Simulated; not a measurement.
# Si2Cl2Zr2, ωPBEh: a self-consistent calculation at fixed positions

Program: an electronic-structure code (development build), plane waves with its own PAW datasets. The cell is a known structure type with other elements put in, then strained and with its atoms displaced. It was generated, and needn't be a real material.

## Input

Lengths are in Å, energies in eV and positions fractional. Keys for the starting density, mixing and convergence are left out.

```yaml
crystal:
  lattice:
    - [3.699854, 0.005133, 0.010297]
    - [0.005133, 3.685111, 0.001877]
    - [0.023409, 0.004266, 8.327373]
  atoms:
    - { symbol: Si, position: [0.965765, 0.999049, 0.019906] }
    - { symbol: Si, position: [0.505894, 0.531535, 0.996272] }
    - { symbol: Cl, position: [0.01114, 0.486517, 0.620766] }
    - { symbol: Cl, position: [0.503533, 0.978905, 0.388015] }
    - { symbol: Zr, position: [0.990569, 0.501167, 0.259323] }
    - { symbol: Zr, position: [0.46055, 0.027827, 0.755098] }
kpoints:
  mp_grid: { grid: [3, 3, 1], shift: [0, 0, 0] }
magnetization:
  spin_polarized: false
scf:
  occupations: { method: fermi_dirac }
hamiltonian:
  pseudopotentials: { kind: paw }
  xc: wpbeh
basis:
  ecutwfc: 420
```

## Result

The hybrid ran on the mesh above. Its free energy and density were then corrected to a 5×5×2 mesh, by adding the change that a PBE run showed between the two meshes.

- Free energy: -11810.3857 eV per cell, -1968.3976 eV per atom (its zero depends on the PAW datasets)
- Valence electrons: 46
- k-points at the start of the run: 5
- Spin: not polarised

Electrons near each atom are the smooth valence density's integral over a sphere (radii in Å: Si 1.40, Cl 1.28, Zr 1.40). The spheres may overlap, only waves up to 11 Å⁻¹ are summed, and the values aren't ionic charges.

| Atom | Electrons |
|---|---|
| Si 1 | 3.53 |
| Si 2 | 3.52 |
| Cl 3 | 6.30 |
| Cl 4 | 6.30 |
| Zr 5 | 9.99 |
| Zr 6 | 9.98 |

Long-wave Fourier components of the smooth valence density, as its integral over the cell times exp(-iG·r), in electrons:

| h k l | d, Å | Re | Im |
|---|---|---|---|
| 0 0 1 | 8.327 | -2.80 | -0.08 |
| 0 0 2 | 4.164 | -10.7 | 0.96 |
| 1 0 0 | 3.700 | 0.17 | -1.14 |
| 0 1 0 | 3.685 | -0.10 | -0.65 |
| 1 0 1 | 3.388 | 1.88 | -7.61 |
| 1 0 -1 | 3.374 | -2.86 | 8.44 |
| 0 1 1 | 3.371 | 2.32 | 7.77 |
| 0 1 -1 | 3.369 | -1.34 | -7.56 |
| 0 0 3 | 2.776 | 5.09 | -0.53 |
| 1 0 2 | 2.773 | -0.74 | -5.08 |
| 0 1 2 | 2.761 | -0.23 | 6.83 |
| 0 1 -2 | 2.758 | 1.04 | -4.60 |
| 1 0 -2 | 2.758 | -0.33 | 7.41 |
| 1 1 0 | 2.615 | -14.2 | -0.99 |

This state isn't known to be the ground state.
